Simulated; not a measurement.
# Ni2Co2Tm, r2SCAN +U: a self-consistent calculation at fixed positions

Program: an electronic-structure code (development build), plane waves with its own PAW datasets. The cell is a known structure type with other elements put in, then strained and with its atoms displaced. It was generated, and needn't be a real material.

## Input

Lengths are in Å, energies in eV and positions fractional. Keys for the starting density, mixing and convergence are left out.

```yaml
crystal:
  lattice:
    - [0.01601, 3.654127, 0.002766]
    - [3.729662, 0.01601, -0.065654]
    - [1.952778, 1.8317, -4.545837]
  atoms:
    - { symbol: Ni, position: [0.787694, 0.260472, 0.481274] }
    - { symbol: Ni, position: [0.262748, 0.79385, 0.505128] }
    - { symbol: Co, position: [0.350643, 0.367638, 0.261997] }
    - { symbol: Co, position: [0.609292, 0.620786, 0.787291] }
    - { symbol: Tm, position: [0.069469, 0.000623, 0.9626] }
kpoints:
  mp_grid: { grid: [5, 5, 4], shift: [0.5, 0.0, 0.0] }
magnetization:
  spin_polarized: true
scf:
  occupations: { method: fermi_dirac }
hamiltonian:
  pseudopotentials: { kind: paw }
  xc: r2scan
  hubbard:
    projectors: all-electron-ortho-atomic
    sites:
      - { species: Co, l: d, u_eff: 3.79 }
      - { species: Ni, l: d, u_eff: 4.42 }
      - { species: Tm, l: f, u_eff: 3.55 }
basis:
  ecutwfc: 500
```

## Result

- Free energy: -34866.0619 eV per cell, -6973.2124 eV per atom (its zero depends on the PAW datasets)
- Energy extrapolated to zero smearing: -34866.0300 eV per cell
- Valence electrons: 93
- k-points at the start of the run: 51
- Spin: collinear
- Total spin moment of the cell: about 2.2 μB

Electrons near each atom are the smooth valence density's integral over a sphere (radii in Å: Ni 1.38, Co 1.39, Tm 1.40). The spheres may overlap, only waves up to 11 Å⁻¹ are summed, and the values aren't ionic charges. The spin moments are the program's own, from other spheres that don't overlap.

| Atom | Electrons | Spin moment, μB |
|---|---|---|
| Ni 1 | 18.69 | 0.56 |
| Ni 2 | 18.62 | 0.56 |
| Co 3 | 18.02 | 1.72 |
| Co 4 | 17.36 | 1.73 |
| Tm 5 | 20.99 | -2.08 |

Long-wave Fourier components of the smooth valence density, as its integral over the cell times exp(-iG·r), in electrons:

| h k l | d, Å | Re | Im |
|---|---|---|---|
| 0 0 1 | 4.512 | -10.9 | 2.70 |
| 0 1 1 | 3.489 | -9.37 | 7.03 |
| 0 1 0 | 3.403 | 0.97 | -1.24 |
| 1 0 0 | 3.389 | -0.90 | -9.74 |
| 1 0 1 | 3.385 | -4.57 | -2.76 |
| 1 1 1 | 2.621 | 12.9 | 4.46 |
| 1 -1 0 | 2.598 | 11.1 | -4.13 |
| 0 1 2 | 2.382 | 30.1 | 2.06 |
| 1 0 -1 | 2.324 | 20.5 | -3.42 |
| 1 0 2 | 2.321 | 23.3 | -1.66 |
| 0 1 -1 | 2.302 | 25.6 | -0.24 |
| 1 1 2 | 2.290 | 39.4 | -5.82 |
| 1 -1 -1 | 2.277 | 33.9 | -8.25 |
| 0 0 2 | 2.256 | 14.3 | 14.0 |

This state isn't known to be the ground state. An open f shell has many self-consistent states, and a run often ends in a higher one.
